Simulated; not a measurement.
# DyCl2, PBE +U with spin-orbit coupling: a self-consistent calculation at fixed positions

Program: an electronic-structure code (development build), plane waves with its own PAW datasets. The cell is a known structure type with other elements put in, at an estimated volume. It was generated, and needn't be a real material.

## Input

Lengths are in Å, energies in eV and positions fractional. Keys for the starting density, mixing and convergence are left out.

```yaml
crystal:
  lattice:
    - [0.0, 3.36049278, 3.36049278]
    - [3.36049278, 0.0, 3.36049278]
    - [3.36049278, 3.36049278, 0.0]
  atoms:
    - { symbol: Dy, position: [0.0, 0.0, 0.0] }
    - { symbol: Cl, position: [0.25, 0.25, 0.25] }
    - { symbol: Cl, position: [0.75, 0.75, 0.75] }
kpoints:
  mp_grid: { grid: [5, 5, 5], shift: [0.0, 0.0, 0.0] }
magnetization:
  noncollinear: true
  spin_orbit: true
scf:
  occupations: { method: fermi_dirac }
hamiltonian:
  pseudopotentials: { kind: paw_fr }
  xc: pbe
  hubbard:
    projectors: all-electron-ortho-atomic
    sites: [{ species: Dy, l: f, u: 5.3, j: 0.77 }]
basis:
  ecutwfc: 420
```

## Result

- Free energy: -12780.4995 eV per cell, -4260.1665 eV per atom (its zero depends on the PAW datasets)
- Energy extrapolated to zero smearing: -12780.4994 eV per cell
- Valence electrons: 34
- k-points at the start of the run: 63 (the crystal's symmetry wasn't imposed)
- Spin: spinor wavefunctions, with every site's spin moment under 0.01 μB

Electrons near each atom are the smooth valence density's integral over a sphere (radii in Å: Dy 1.40, Cl 1.28). The spheres may overlap, only waves up to 11 Å⁻¹ are summed, and the values aren't ionic charges.

| Atom | Electrons |
|---|---|
| Dy 1 | 17.88 |
| Cl 2 | 6.29 |
| Cl 3 | 6.29 |

Eigenvalues of the Hubbard occupation matrices (spin and orbital together):

- Dy 1 4f: 0.00 0.00 0.01 0.01 1.00 1.00 1.00 1.00 1.00 1.00 1.00 1.00 1.00 1.00

Long-wave Fourier components of the smooth valence density, as the integral over the cell of the density times exp(-iG·r), in electrons:

| h k l | d, Å | Re | Im |
|---|---|---|---|
| 0 0 1 | 3.880 | 14.8 | 0.00 |
| 0 1 0 | 3.880 | 14.8 | 0.00 |
| 1 0 0 | 3.880 | 14.8 | 0.00 |
| 1 1 1 | 3.880 | 14.8 | 0.00 |
| 0 1 1 | 3.361 | 5.53 | 0.00 |
| 1 0 1 | 3.361 | 5.53 | 0.00 |
| 1 1 0 | 3.361 | 5.53 | 0.00 |
| 0 1 -1 | 2.376 | 15.3 | 0.00 |
| 1 0 -1 | 2.376 | 15.3 | 0.00 |
| 1 1 2 | 2.376 | 15.3 | 0.00 |
| 1 2 1 | 2.376 | 15.3 | 0.00 |
| 1 -1 0 | 2.376 | 15.3 | 0.00 |
| 2 1 1 | 2.376 | 15.3 | 0.00 |
| 0 1 2 | 2.026 | 8.97 | 0.00 |

A later search on this cell and these settings reached a state 1305 meV per atom lower, so the state above isn't the ground state. An open f shell has many self-consistent states, and a run often ends in a higher one.
